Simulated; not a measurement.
# Sb2Os2Na2, a composed functional: a self-consistent calculation at fixed positions

Program: an electronic-structure code (development build), plane waves with its own PAW datasets. The cell is a known structure type with other elements put in, at an estimated volume. It was generated, and needn't be a real material.

## Input

Lengths are in Å, energies in eV and positions fractional. Keys for the starting density, mixing and convergence are left out.

```yaml
crystal:
  lattice:
    - [4.2706908, 0.0, 0.0]
    - [-2.1353454, 3.69852747, 0.0]
    - [0.0, 0.0, 9.6049318]
  atoms:
    - { symbol: Sb, position: [0.3333, 0.6667, 0.25] }
    - { symbol: Sb, position: [0.6666, 0.3333, 0.75] }
    - { symbol: Os, position: [0.3333, 0.6667, 0.75] }
    - { symbol: Os, position: [0.6666, 0.3333, 0.25] }
    - { symbol: Na, position: [0.0, 0.0, 0.0] }
    - { symbol: Na, position: [0.0, 0.0, 0.5] }
kpoints:
  mp_grid: { grid: [5, 5, 2], shift: [0.0, 0.0, 0.5] }
magnetization:
  spin_polarized: false
scf:
  occupations: { method: fermi_dirac }
  lower_state_search: "off"
hamiltonian:
  pseudopotentials: { kind: paw }
  xc: { exchange: r2scan, correlation: pbe }
basis:
  ecutwfc: 500
```

## Result

- Free energy: -38761.9879 eV per cell, -6460.3313 eV per atom (its zero depends on the PAW datasets)
- Energy extrapolated to zero smearing: -38761.9333 eV per cell
- Valence electrons: 80
- k-points at the start of the run: 9
- Spin: not polarised

Electrons near each atom are the smooth valence density's integral over a sphere (radii in Å: Sb 1.40, Os 1.40, Na 1.40). The spheres may overlap, only waves up to 11 Å⁻¹ are summed, and the values aren't ionic charges.

| Atom | Electrons |
|---|---|
| Sb 1 | 13.50 |
| Sb 2 | 13.50 |
| Os 3 | 15.01 |
| Os 4 | 15.01 |
| Na 5 | 8.21 |
| Na 6 | 8.21 |

Long-wave Fourier components of the smooth valence density, as its integral over the cell times exp(-iG·r), in electrons:

| h k l | d, Å | Re | Im |
|---|---|---|---|
| 0 0 2 | 4.803 | -33.7 | 0.00 |
| 0 1 0 | 3.699 | -6.99 | 0.00 |
| 1 0 0 | 3.699 | -7.00 | -0.01 |
| 1 -1 0 | 3.699 | -7.00 | -0.01 |
| 0 1 1 | 3.451 | -1.04 | 0.00 |
| 0 1 -1 | 3.451 | 1.04 | 0.00 |
| 1 0 1 | 3.451 | 1.03 | 0.00 |
| 1 0 -1 | 3.451 | -1.03 | 0.00 |
| 1 -1 1 | 3.451 | -1.03 | 0.00 |
| 1 -1 -1 | 3.451 | 1.03 | 0.00 |
| 0 1 2 | 2.930 | 30.7 | 0.00 |
| 0 1 -2 | 2.930 | 30.7 | 0.00 |
| 1 0 2 | 2.930 | 30.7 | 0.01 |
| 1 0 -2 | 2.930 | 30.7 | 0.01 |

This state isn't known to be the ground state.
